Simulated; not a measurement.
# O2H2Na2, a composed functional: a self-consistent calculation at fixed positions

Program: an electronic-structure code (development build), plane waves with its own PAW datasets. The cell is strained, with displaced atoms. It was generated, and needn't be a real material.

## Input

Lengths are in Å, energies in eV and positions fractional. Keys for the starting density, mixing and convergence are left out.

```yaml
crystal:
  lattice:
    - [3.300119, 0.002445, -0.068941]
    - [0.002518, 3.578666, -0.009171]
    - [1.14055, -0.014287, 5.53823]
  atoms:
    - { symbol: O, position: [0.161823, 0.253816, 0.233062] }
    - { symbol: O, position: [0.83852, 0.74767, 0.765887] }
    - { symbol: H, position: [0.073476, 0.251009, 0.39011] }
    - { symbol: H, position: [0.925637, 0.74511, 0.609203] }
    - { symbol: Na, position: [0.320327, 0.252032, 0.821514] }
    - { symbol: Na, position: [0.679358, 0.750705, 0.181042] }
kpoints:
  mp_grid: { grid: [4, 4, 2], shift: [0, 0, 0] }
magnetization:
  spin_polarized: false
scf:
  occupations: { method: fermi_dirac, width: 0.0161 }
hamiltonian:
  pseudopotentials: { kind: paw }
  xc: { exchange: pbesol, correlation: pbesol, exx: { coeff: 0.31 } }
basis:
  ecutwfc: 420
```

## Result

The hybrid ran on the mesh above. Its free energy and density were then corrected to a 6×5×3 mesh, by adding the change that a PBEsol run showed between the two meshes.

- Free energy: -4120.5561 eV per cell, -686.7594 eV per atom (its zero depends on the PAW datasets)
- Valence electrons: 32
- k-points at the start of the run: 20
- Spin: not polarised

Electrons near each atom are the smooth valence density's integral over a sphere (radii in Å: O 0.95, H 0.66, Na 1.40). The spheres may overlap, only waves up to 11 Å⁻¹ are summed, and the values aren't ionic charges.

| Atom | Electrons |
|---|---|
| O 1 | 5.93 |
| O 2 | 5.93 |
| H 3 | 1.32 |
| H 4 | 1.33 |
| Na 5 | 8.37 |
| Na 6 | 8.36 |

Long-wave Fourier components of the smooth valence density, as its integral over the cell times exp(-iG·r), in electrons:

| h k l | d, Å | Re | Im |
|---|---|---|---|
| 0 0 1 | 5.561 | 6.90 | -0.05 |
| 0 1 0 | 3.579 | -0.28 | 0.00 |
| 1 0 0 | 3.246 | 0.21 | -0.01 |
| 1 0 1 | 3.055 | 0.12 | -0.08 |
| 0 1 -1 | 3.017 | -2.18 | -0.06 |
| 0 1 1 | 3.002 | 2.13 | -0.20 |
| 0 0 2 | 2.780 | -16.9 | 0.07 |
| 1 0 -1 | 2.605 | -5.42 | -0.15 |
| 1 1 0 | 2.407 | -17.8 | 0.11 |
| 1 -1 0 | 2.401 | 17.6 | 0.12 |
| 1 0 2 | 2.331 | 6.92 | -0.20 |
| 1 -1 1 | 2.324 | 13.9 | 0.04 |
| 1 1 1 | 2.323 | -13.7 | 0.15 |
| 0 1 -2 | 2.201 | -8.06 | -0.09 |

This state isn't known to be the ground state.
